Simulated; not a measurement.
# Sb4Mg4Yb2, r2SCAN: a self-consistent calculation at fixed positions

Program: an electronic-structure code (development build), plane waves with its own PAW datasets. The cell is a crystal's, with a point defect. It was generated, and needn't be a real material.

## Input

Lengths are in Å, energies in eV and positions fractional. Keys for the starting density, mixing and convergence are left out.

```yaml
crystal:
  lattice:
    - [6.861106, 4.08393, -0.069982]
    - [-2.248523, 4.017225, 0.035729]
    - [-0.085705, 0.017415, 7.259]
  atoms:
    - { symbol: Sb, position: [0.328613, 0.023152, 0.245867] }
    - { symbol: Sb, position: [0.836054, 0.522364, 0.254838] }
    - { symbol: Sb, position: [0.165426, 0.510278, 0.750232] }
    - { symbol: Mg, position: [0.653304, 0.972765, 0.742158] }
    - { symbol: Yb, position: [0.005619, 0.995012, 0.999884] }
    - { symbol: Yb, position: [0.489051, 0.498403, 0.99793] }
    - { symbol: Sb, position: [0.320634, 0.003654, 0.643424] }
    - { symbol: Mg, position: [0.844621, 0.506783, 0.614083] }
    - { symbol: Mg, position: [0.14689, 0.51753, 0.360774] }
    - { symbol: Mg, position: [0.661395, 0.974912, 0.365006] }
kpoints:
  mp_grid: { grid: [3, 4, 3], shift: [0.5, 0.0, 0.5] }
magnetization:
  spin_polarized: false
scf:
  occupations: { method: fermi_dirac }
  lower_state_search: standard
hamiltonian:
  pseudopotentials: { kind: paw }
  xc: r2scan
basis:
  ecutwfc: 500
```

## Result

- Free energy: -61316.1342 eV per cell, -6131.6134 eV per atom (its zero depends on the PAW datasets)
- Energy extrapolated to zero smearing: -61316.0209 eV per cell
- Valence electrons: 148
- k-points at the start of the run: 19
- Spin: not polarised

Electrons near each atom are the smooth valence density's integral over a sphere (radii in Å: Sb 1.40, Mg 1.40, Yb 1.40). The spheres may overlap, only waves up to 11 Å⁻¹ are summed, and the values aren't ionic charges.

| Atom | Electrons |
|---|---|
| Sb 1 | 13.31 |
| Sb 2 | 13.41 |
| Sb 3 | 13.39 |
| Mg 4 | 9.06 |
| Yb 5 | 22.01 |
| Yb 6 | 22.00 |
| Sb 7 | 13.22 |
| Mg 8 | 9.03 |
| Mg 9 | 9.03 |
| Mg 10 | 8.97 |

Long-wave Fourier components of the smooth valence density, as its integral over the cell times exp(-iG·r), in electrons:

| h k l | d, Å | Re | Im |
|---|---|---|---|
| 1 0 0 | 7.981 | 2.24 | -10.8 |
| 0 0 1 | 7.258 | 16.4 | -1.31 |
| 1 0 -1 | 5.418 | -8.30 | -1.07 |
| 1 0 1 | 5.322 | 6.71 | -3.15 |
| 0 1 0 | 4.602 | -0.21 | 4.88 |
| 1 1 0 | 4.034 | -5.18 | -3.77 |
| 2 0 0 | 3.990 | 2.88 | 4.07 |
| 1 -1 0 | 3.941 | 3.12 | -7.78 |
| 0 1 1 | 3.915 | -1.13 | -1.01 |
| 0 1 -1 | 3.858 | -0.05 | -1.47 |
| 0 0 2 | 3.629 | -5.83 | -2.63 |
| 1 1 1 | 3.533 | 37.8 | 6.32 |
| 2 0 -1 | 3.524 | 33.3 | 0.28 |
| 1 1 -1 | 3.518 | 58.0 | 0.33 |

This state isn't known to be the ground state.
